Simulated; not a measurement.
# Li4K4Se4, PBE: a self-consistent calculation at fixed positions

Program: an electronic-structure code (development build), plane waves with its own PAW datasets. The cell is strained, with displaced atoms. It was generated, and needn't be a real material.

## Input

Lengths are in Å, energies in eV and positions fractional. Keys for the starting density, mixing and convergence are left out.

```yaml
crystal:
  lattice:
    - [9.228102, -0.282477, -0.137317]
    - [-0.141239, 4.600327, -0.01536]
    - [-0.110063, -0.024622, 7.576335]
  atoms:
    - { symbol: Li, position: [0.398285, 0.188345, 0.016866] }
    - { symbol: Li, position: [0.849766, 0.261153, 0.010985] }
    - { symbol: Li, position: [0.08887, 0.693764, 0.984103] }
    - { symbol: Li, position: [0.625385, 0.72972, 0.039848] }
    - { symbol: K, position: [0.157737, 0.215792, 0.630657] }
    - { symbol: K, position: [0.661908, 0.190437, 0.618636] }
    - { symbol: K, position: [0.325443, 0.770211, 0.404153] }
    - { symbol: K, position: [0.853268, 0.786799, 0.346284] }
    - { symbol: Se, position: [0.090557, 0.267677, 0.219906] }
    - { symbol: Se, position: [0.665209, 0.193028, 0.200025] }
    - { symbol: Se, position: [0.385502, 0.762291, 0.840077] }
    - { symbol: Se, position: [0.874334, 0.841088, 0.804948] }
kpoints:
  mp_grid: { grid: [2, 4, 3], shift: [0.0, 0.0, 0.0] }
magnetization:
  spin_polarized: false
scf:
  occupations: { method: gaussian, width: 0.0406 }
  lower_state_search: "off"
hamiltonian:
  pseudopotentials: { kind: paw }
  xc: pbe
basis:
  ecutwfc: 420
```

## Result

- Free energy: -28858.7439 eV per cell, -2404.8953 eV per atom (its zero depends on the PAW datasets)
- Energy extrapolated to zero smearing: -28858.7439 eV per cell
- Valence electrons: 112
- k-points at the start of the run: 14
- Spin: not polarised

Electrons near each atom are the smooth valence density's integral over a sphere (radii in Å: Li 1.40, K 1.40, Se 1.40). The spheres may overlap, only waves up to 11 Å⁻¹ are summed, and the values aren't ionic charges.

| Atom | Electrons |
|---|---|
| Li 1 | 2.62 |
| Li 2 | 2.92 |
| Li 3 | 2.59 |
| Li 4 | 2.67 |
| K 5 | 7.84 |
| K 6 | 7.87 |
| K 7 | 7.82 |
| K 8 | 7.89 |
| Se 9 | 14.99 |
| Se 10 | 15.12 |
| Se 11 | 15.01 |
| Se 12 | 15.03 |

Long-wave Fourier components of the smooth valence density, as the integral over the cell of the density times exp(-iG·r), in electrons:

| h k l | d, Å | Re | Im |
|---|---|---|---|
| 1 0 0 | 9.212 | 5.71 | 6.24 |
| 0 0 1 | 7.574 | 9.07 | -2.93 |
| 1 0 -1 | 5.938 | -6.75 | 8.67 |
| 1 0 1 | 5.767 | 2.25 | -2.07 |
| 2 0 0 | 4.606 | -9.69 | 2.60 |
| 0 1 0 | 4.594 | 17.6 | -0.88 |
| 1 -1 0 | 4.216 | -5.48 | 15.8 |
| 1 1 0 | 4.014 | 4.41 | 4.29 |
| 2 0 -1 | 3.988 | 37.9 | 4.22 |
| 0 1 -1 | 3.942 | 27.8 | -1.11 |
| 0 1 1 | 3.914 | -28.4 | 9.52 |
| 2 0 1 | 3.885 | -20.7 | 7.69 |
| 0 0 2 | 3.787 | -29.1 | 5.34 |
| 1 -1 -1 | 3.693 | -5.26 | -5.15 |

This state isn't known to be the ground state.
